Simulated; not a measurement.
# Sr4Zn4As6, r2SCAN: a self-consistent calculation at fixed positions

Program: an electronic-structure code (development build), plane waves with its own PAW datasets. The cell is strained, with displaced atoms. It was generated, and needn't be a real material.

## Input

Lengths are in Å, energies in eV and positions fractional. Keys for the starting density, mixing and convergence are left out.

```yaml
crystal:
  lattice:
    - [-0.061672, 4.174089, 0.130661]
    - [8.273848, -2.203972, -0.183378]
    - [-0.941298, 1.807388, -9.377889]
  atoms:
    - { symbol: Sr, position: [0.251812, 0.851444, 0.327349] }
    - { symbol: Sr, position: [0.702897, 0.123403, 0.659738] }
    - { symbol: Sr, position: [0.421486, 0.759723, 0.964841] }
    - { symbol: Sr, position: [0.566374, 0.25337, 0.043562] }
    - { symbol: Zn, position: [0.032405, 0.767542, 0.685145] }
    - { symbol: Zn, position: [0.921043, 0.237516, 0.297798] }
    - { symbol: Zn, position: [0.416916, 0.475444, 0.648111] }
    - { symbol: Zn, position: [0.66298, 0.552539, 0.337545] }
    - { symbol: As, position: [0.093809, 0.021975, 0.888333] }
    - { symbol: As, position: [0.95194, 0.939183, 0.124129] }
    - { symbol: As, position: [0.15555, 0.504452, 0.190409] }
    - { symbol: As, position: [0.881087, 0.493121, 0.79874] }
    - { symbol: As, position: [0.404612, 0.242323, 0.451606] }
    - { symbol: As, position: [0.600333, 0.781457, 0.542522] }
kpoints:
  mp_grid: { grid: [5, 3, 2], shift: [0.5, 0.5, 0.0] }
magnetization:
  spin_polarized: false
scf:
  occupations: { method: gaussian, width: 0.0345 }
  lower_state_search: "off"
hamiltonian:
  pseudopotentials: { kind: paw }
  xc: r2scan
basis:
  ecutwfc: 500
```

## Result

- Free energy: -56722.1086 eV per cell, -4051.5792 eV per atom (its zero depends on the PAW datasets)
- Energy extrapolated to zero smearing: -56722.1086 eV per cell
- Valence electrons: 178
- k-points at the start of the run: 16
- Spin: not polarised

Electrons near each atom are the smooth valence density's integral over a sphere (radii in Å: Sr 1.40, Zn 1.40, As 1.40). The spheres may overlap, only waves up to 11 Å⁻¹ are summed, and the values aren't ionic charges.

| Atom | Electrons |
|---|---|
| Sr 1 | 8.17 |
| Sr 2 | 8.09 |
| Sr 3 | 8.12 |
| Sr 4 | 8.08 |
| Zn 5 | 11.29 |
| Zn 6 | 11.28 |
| Zn 7 | 11.22 |
| Zn 8 | 11.23 |
| As 9 | 14.28 |
| As 10 | 14.31 |
| As 11 | 14.26 |
| As 12 | 14.19 |
| As 13 | 14.21 |
| As 14 | 14.29 |

Long-wave Fourier components of the smooth valence density, as its integral over the cell times exp(-iG·r), in electrons:

| h k l | d, Å | Re | Im |
|---|---|---|---|
| 0 0 1 | 9.442 | -9.16 | -2.84 |
| 0 1 0 | 8.213 | -5.71 | 5.64 |
| 0 1 -1 | 6.469 | 24.4 | -0.71 |
| 0 1 1 | 5.956 | 1.69 | 1.63 |
| 0 0 2 | 4.721 | -13.6 | -4.17 |
| 0 1 -2 | 4.248 | 11.6 | -1.02 |
| 0 2 0 | 4.106 | 4.93 | 7.26 |
| 1 -1 0 | 4.014 | 13.2 | -8.08 |
| 1 0 0 | 3.984 | 8.84 | 0.79 |
| 0 1 2 | 3.953 | 38.4 | 0.88 |
| 1 -1 1 | 3.949 | 6.58 | -2.66 |
| 0 2 -1 | 3.886 | 26.4 | -3.00 |
| 1 0 1 | 3.857 | 24.6 | -8.71 |
| 0 2 1 | 3.656 | 33.3 | 7.73 |

This state isn't known to be the ground state.
